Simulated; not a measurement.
# Se2Na2Cu2, HSE06: a self-consistent calculation at fixed positions

Program: an electronic-structure code (development build), plane waves with its own PAW datasets. The cell is strained, with displaced atoms. It was generated, and needn't be a real material.

## Input

Lengths are in Å, energies in eV and positions fractional. Keys for the starting density, mixing and convergence are left out.

```yaml
crystal:
  lattice:
    - [4.034757, -0.039297, -0.028712]
    - [-0.039297, 3.996992, -0.041224]
    - [-0.04776, -0.068573, 6.701478]
  atoms:
    - { symbol: Se, position: [0.268934, 0.241502, 0.719701] }
    - { symbol: Se, position: [0.761401, 0.758204, 0.282876] }
    - { symbol: Na, position: [0.24549, 0.250938, 0.149728] }
    - { symbol: Na, position: [0.734341, 0.742609, 0.847155] }
    - { symbol: Cu, position: [0.735946, 0.24352, 0.499475], spin: 1.0 }
    - { symbol: Cu, position: [0.248368, 0.746776, 0.510376], spin: 1.0 }
kpoints:
  mp_grid: { grid: [3, 3, 2], shift: [0, 0, 0] }
magnetization:
  spin_polarized: true
scf:
  occupations: { method: fermi_dirac, width: 0.0555 }
hamiltonian:
  pseudopotentials: { kind: paw }
  xc: hse06
basis:
  ecutwfc: 420
```

## Result

The hybrid ran on the mesh above. Its free energy and density were then corrected to a 5×5×3 mesh, by adding the change that a PBE run showed between the two meshes.

- Free energy: -27166.8880 eV per cell, -4527.8147 eV per atom (its zero depends on the PAW datasets)
- Valence electrons: 88
- k-points at the start of the run: 10
- Spin: collinear, with every site's spin moment under 0.01 μB

Electrons near each atom are the smooth valence density's integral over a sphere (radii in Å: Se 1.40, Na 1.40, Cu 1.40). The spheres may overlap, only waves up to 11 Å⁻¹ are summed, and the values aren't ionic charges.

| Atom | Electrons |
|---|---|
| Se 1 | 15.25 |
| Se 2 | 15.21 |
| Na 3 | 8.31 |
| Na 4 | 8.32 |
| Cu 5 | 18.63 |
| Cu 6 | 18.63 |

Long-wave Fourier components of the smooth valence density, as the integral over the cell of the density times exp(-iG·r), in electrons:

| h k l | d, Å | Re | Im |
|---|---|---|---|
| 0 0 1 | 6.700 | -32.0 | 1.24 |
| 1 0 0 | 4.034 | -2.41 | -0.03 |
| 0 1 0 | 3.996 | 1.28 | 0.01 |
| 1 0 -1 | 3.478 | -11.9 | 2.65 |
| 0 1 -1 | 3.464 | -11.6 | -0.05 |
| 1 0 1 | 3.434 | 13.8 | -3.24 |
| 0 1 1 | 3.401 | 9.90 | -0.52 |
| 0 0 2 | 3.350 | 4.27 | -1.64 |
| 1 -1 0 | 2.867 | 5.40 | -2.02 |
| 1 1 0 | 2.811 | -5.35 | 3.17 |
| 1 -1 1 | 2.640 | 32.3 | 0.30 |
| 1 -1 -1 | 2.632 | 29.5 | 2.09 |
| 1 1 -1 | 2.615 | -31.8 | -3.89 |
| 1 0 -2 | 2.596 | 20.6 | -0.01 |

This state isn't known to be the ground state.
